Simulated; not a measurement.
# Pu2B4, PBE: a self-consistent calculation at fixed positions

Program: an electronic-structure code (development build), plane waves with its own PAW datasets. The cell matches entry 2310089 of the Crystallography Open Database, at 1.029 times its volume per atom.

## Input

Lengths are in Å, energies in eV and positions fractional. Keys for the starting density, mixing and convergence are left out.

```yaml
crystal:
  lattice:
    - [1.6052047, 2.7802953, 0.0]
    - [4.81561409, -2.7802953, 0.0]
    - [0.0, 0.0, 3.93729454]
  atoms:
    - { symbol: Pu, position: [0.0, 0.0, 0.0], spin: 5.0 }
    - { symbol: Pu, position: [0.5, 0.5, 0.0], spin: -5.0 }
    - { symbol: B, position: [0.0, 0.3333, 0.5] }
    - { symbol: B, position: [0.5, 0.8333, 0.5] }
    - { symbol: B, position: [0.49995, 0.16665, 0.5] }
    - { symbol: B, position: [0.99995, 0.66665, 0.5] }
kpoints:
  mp_grid: { grid: [6, 3, 5], shift: [0.0, 0.0, 0.5] }
magnetization:
  spin_polarized: true
scf:
  occupations: { method: fermi_dirac }
hamiltonian:
  pseudopotentials: { kind: paw }
  xc: pbe
basis:
  ecutwfc: 420
```

## Result

- Free energy: -30769.9518 eV per cell, -5128.3253 eV per atom (its zero depends on the PAW datasets)
- Energy extrapolated to zero smearing: -30769.8059 eV per cell
- Valence electrons: 44
- k-points at the start of the run: 30
- Spin: collinear
- Total spin moment of the cell: about 0.0 μB

Electrons near each atom are the smooth valence density's integral over a sphere (radii in Å: Pu 1.40, B 1.15). The spheres may overlap, only waves up to 11 Å⁻¹ are summed, and the values aren't ionic charges. The spin moments are the program's own, from other spheres that don't overlap.

| Atom | Electrons | Spin moment, μB |
|---|---|---|
| Pu 1 | 13.52 | 4.07 |
| Pu 2 | 13.52 | -4.07 |
| B 3 | 3.10 | 0.02 |
| B 4 | 3.10 | -0.02 |
| B 5 | 3.10 | -0.02 |
| B 6 | 3.10 | 0.02 |

Long-wave Fourier components of the smooth valence density, as the integral over the cell of the density times exp(-iG·r), in electrons:

| h k l | d, Å | Re | Im |
|---|---|---|---|
| 0 0 1 | 3.937 | 12.2 | 0.00 |
| 1 1 0 | 2.780 | 10.7 | 0.00 |
| 0 2 0 | 2.780 | 10.7 | 0.00 |
| 1 -1 0 | 2.780 | 10.7 | 0.00 |
| 1 1 1 | 2.271 | 10.8 | 0.00 |
| 1 1 -1 | 2.271 | 10.8 | 0.00 |
| 0 2 1 | 2.271 | 10.7 | 0.00 |
| 0 2 -1 | 2.271 | 10.7 | 0.00 |
| 1 -1 1 | 2.271 | 10.8 | 0.00 |
| 1 -1 -1 | 2.271 | 10.8 | 0.00 |
| 0 0 2 | 1.969 | 8.34 | 0.00 |
| 1 1 2 | 1.607 | 2.92 | 0.00 |
| 1 1 -2 | 1.607 | 2.92 | 0.00 |
| 0 2 2 | 1.607 | 2.93 | 0.00 |

This state isn't known to be the ground state. An open f shell has many self-consistent states, and a run often ends in a higher one.
